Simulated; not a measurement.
# Cl4Rb2Pd, PBE: a self-consistent calculation at fixed positions

Program: an electronic-structure code (development build), plane waves with its own PAW datasets. The cell is a known structure type with other elements put in, then strained and with its atoms displaced. It was generated, and needn't be a real material.

## Input

Lengths are in Å, energies in eV and positions fractional. Keys for the starting density, mixing and convergence are left out.

```yaml
crystal:
  lattice:
    - [0.123719, 5.109946, -0.045765]
    - [5.040003, 0.123719, 0.069311]
    - [2.4711, 2.689967, -7.995437]
  atoms:
    - { symbol: Cl, position: [0.183012, 0.182229, 0.678988] }
    - { symbol: Cl, position: [0.839179, 0.783679, 0.348683] }
    - { symbol: Rb, position: [0.341502, 0.390145, 0.312718] }
    - { symbol: Rb, position: [0.665811, 0.627813, 0.716533] }
    - { symbol: Cl, position: [0.460537, 0.014689, 0.997447] }
    - { symbol: Cl, position: [0.036126, 0.485091, 0.0072] }
    - { symbol: Pd, position: [0.05877, 0.007495, 0.992734] }
kpoints:
  mp_grid: { grid: [4, 4, 3], shift: [0.0, 0.5, 0.5] }
magnetization:
  spin_polarized: false
scf:
  occupations: { method: fermi_dirac }
  lower_state_search: "off"
hamiltonian:
  pseudopotentials: { kind: paw }
  xc: pbe
basis:
  ecutwfc: 420
```

## Result

- Free energy: -17833.5989 eV per cell, -2547.6570 eV per atom (its zero depends on the PAW datasets)
- Energy extrapolated to zero smearing: -17833.5568 eV per cell
- Valence electrons: 64
- k-points at the start of the run: 24
- Spin: not polarised

Electrons near each atom are the smooth valence density's integral over a sphere (radii in Å: Cl 1.28, Rb 1.40, Pd 1.40). The spheres may overlap, only waves up to 11 Å⁻¹ are summed, and the values aren't ionic charges.

| Atom | Electrons |
|---|---|
| Cl 1 | 6.20 |
| Cl 2 | 6.19 |
| Rb 3 | 7.46 |
| Rb 4 | 7.46 |
| Cl 5 | 6.43 |
| Cl 6 | 6.21 |
| Pd 7 | 17.30 |

Long-wave Fourier components of the smooth valence density, as its integral over the cell times exp(-iG·r), in electrons:

| h k l | d, Å | Re | Im |
|---|---|---|---|
| 0 0 1 | 8.004 | 18.4 | 1.55 |
| 1 0 1 | 4.891 | 11.5 | -7.64 |
| 0 1 0 | 4.841 | 8.90 | -0.77 |
| 1 0 0 | 4.837 | 12.4 | -8.11 |
| 0 1 1 | 4.764 | 16.6 | 0.24 |
| 0 0 2 | 4.002 | 9.55 | 3.52 |
| 1 0 2 | 3.724 | 13.2 | -6.09 |
| 0 1 -1 | 3.714 | 13.5 | -3.74 |
| 1 1 1 | 3.676 | 22.5 | -6.97 |
| 1 0 -1 | 3.654 | 13.1 | -6.63 |
| 0 1 2 | 3.611 | 14.1 | -1.53 |
| 1 -1 0 | 3.499 | 22.0 | -5.34 |
| 1 1 0 | 3.349 | -4.07 | -5.23 |
| 1 1 2 | 3.332 | -2.16 | -2.57 |

This state isn't known to be the ground state.
